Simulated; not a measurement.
# Yb2Zn2Si2, PBE: a self-consistent calculation at fixed positions

Program: an electronic-structure code (development build), plane waves with its own PAW datasets. The cell is a known structure type with other elements put in, then strained and with its atoms displaced. It was generated, and needn't be a real material.

## Input

Lengths are in Å, energies in eV and positions fractional. Keys for the starting density, mixing and convergence are left out.

```yaml
crystal:
  lattice:
    - [2.156957, 3.755399, -0.008059]
    - [-2.076687, 3.709055, 0.010163]
    - [-0.029303, 0.001953, 6.799701]
  atoms:
    - { symbol: Yb, position: [0.02345, 0.012075, 0.266045] }
    - { symbol: Yb, position: [0.9511, 0.079776, 0.712558] }
    - { symbol: Zn, position: [0.357994, 0.26073, 0.020201] }
    - { symbol: Zn, position: [0.590375, 0.730423, 0.533586] }
    - { symbol: Si, position: [0.344926, 0.324954, 0.481681] }
    - { symbol: Si, position: [0.707384, 0.703503, 0.995133] }
kpoints:
  mp_grid: { grid: [5, 5, 3], shift: [0.5, 0.0, 0.0] }
magnetization:
  spin_polarized: false
scf:
  occupations: { method: fermi_dirac }
  lower_state_search: "off"
hamiltonian:
  pseudopotentials: { kind: paw }
  xc: pbe
basis:
  ecutwfc: 420
```

## Result

- Free energy: -35500.5390 eV per cell, -5916.7565 eV per atom (its zero depends on the PAW datasets)
- Energy extrapolated to zero smearing: -35500.4590 eV per cell
- Valence electrons: 80
- k-points at the start of the run: 38
- Spin: not polarised

Electrons near each atom are the smooth valence density's integral over a sphere (radii in Å: Yb 1.40, Zn 1.40, Si 1.40). The spheres may overlap, only waves up to 11 Å⁻¹ are summed, and the values aren't ionic charges.

| Atom | Electrons |
|---|---|
| Yb 1 | 22.24 |
| Yb 2 | 22.27 |
| Zn 3 | 11.64 |
| Zn 4 | 11.72 |
| Si 5 | 3.62 |
| Si 6 | 3.58 |

Long-wave Fourier components of the smooth valence density, as its integral over the cell times exp(-iG·r), in electrons:

| h k l | d, Å | Re | Im |
|---|---|---|---|
| 0 0 1 | 6.800 | -7.15 | 0.16 |
| 1 1 0 | 3.732 | 22.7 | -9.11 |
| 1 0 0 | 3.717 | 20.4 | 0.87 |
| 0 1 0 | 3.648 | 31.1 | -10.1 |
| 0 0 2 | 3.400 | -13.1 | -10.0 |
| 1 1 1 | 3.272 | -6.86 | 12.7 |
| 1 0 -1 | 3.271 | 6.30 | -8.12 |
| 1 1 -1 | 3.270 | -10.9 | 13.2 |
| 1 0 1 | 3.251 | -13.0 | -11.7 |
| 0 1 1 | 3.225 | -0.95 | -15.1 |
| 0 1 -1 | 3.204 | -8.10 | -10.1 |
| 1 0 -2 | 2.518 | -40.1 | -4.06 |
| 1 1 2 | 2.514 | -37.9 | 3.56 |
| 1 1 -2 | 2.512 | -33.4 | 5.59 |

This state isn't known to be the ground state.
